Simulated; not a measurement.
# P2Rh2Mn2, a composed functional: a self-consistent calculation at fixed positions

Program: an electronic-structure code (development build), plane waves with its own PAW datasets. The cell is a known structure type with other elements put in, at an estimated volume. It was generated, and needn't be a real material.

## Input

Lengths are in Å, energies in eV and positions fractional. Keys for the starting density, mixing and convergence are left out.

```yaml
crystal:
  lattice:
    - [3.44256, 0.0, 0.0]
    - [0.0, 3.44256, 0.0]
    - [0.0, 0.0, 7.131703]
  atoms:
    - { symbol: P, position: [0.0, 0.0, 0.0] }
    - { symbol: P, position: [0.5, 0.5, 0.0] }
    - { symbol: Rh, position: [0.5, 0.0, 0.6435] }
    - { symbol: Rh, position: [0.0, 0.5, 0.3565] }
    - { symbol: Mn, position: [0.5, 0.0, 0.261] }
    - { symbol: Mn, position: [0.0, 0.5, 0.739] }
kpoints:
  mp_grid: { grid: [5, 5, 3], shift: [0.5, 0.5, 0.5] }
magnetization:
  spin_polarized: false
scf:
  occupations: { method: fermi_dirac, width: 0.0554 }
  lower_state_search: "off"
hamiltonian:
  pseudopotentials: { kind: paw }
  xc: { exchange: pbe, correlation: pbe }
basis:
  ecutwfc: 420
```

## Result

- Free energy: -22112.4550 eV per cell, -3685.4092 eV per atom (its zero depends on the PAW datasets)
- Energy extrapolated to zero smearing: -22112.3769 eV per cell
- Valence electrons: 74
- k-points at the start of the run: 12
- Spin: not polarised

Electrons near each atom are the smooth valence density's integral over a sphere (radii in Å: P 1.39, Rh 1.40, Mn 1.40). The spheres may overlap, only waves up to 11 Å⁻¹ are summed, and the values aren't ionic charges.

| Atom | Electrons |
|---|---|
| P 1 | 4.85 |
| P 2 | 4.85 |
| Rh 3 | 16.18 |
| Rh 4 | 16.18 |
| Mn 5 | 14.77 |
| Mn 6 | 14.77 |

Long-wave Fourier components of the smooth valence density, as the integral over the cell of the density times exp(-iG·r), in electrons:

| h k l | d, Å | Re | Im |
|---|---|---|---|
| 0 0 1 | 7.132 | -13.0 | 0.00 |
| 0 0 2 | 3.566 | -23.5 | 0.00 |
| 0 1 1 | 3.100 | 0.00 | -3.94 |
| 0 1 -1 | 3.100 | 0.00 | 3.94 |
| 1 0 1 | 3.100 | 0.00 | 3.94 |
| 1 0 -1 | 3.100 | 0.00 | -3.94 |
| 0 1 2 | 2.477 | 0.00 | -14.8 |
| 0 1 -2 | 2.477 | 0.00 | 14.8 |
| 1 0 2 | 2.477 | 0.00 | 14.8 |
| 1 0 -2 | 2.477 | 0.00 | -14.8 |
| 1 1 0 | 2.434 | -33.3 | 0.00 |
| 1 -1 0 | 2.434 | -33.3 | 0.00 |
| 0 0 3 | 2.377 | 20.5 | 0.00 |
| 1 1 1 | 2.304 | 12.7 | 0.00 |

This state isn't known to be the ground state. Spin polarisation was switched off, and a magnetic state may lie much lower.
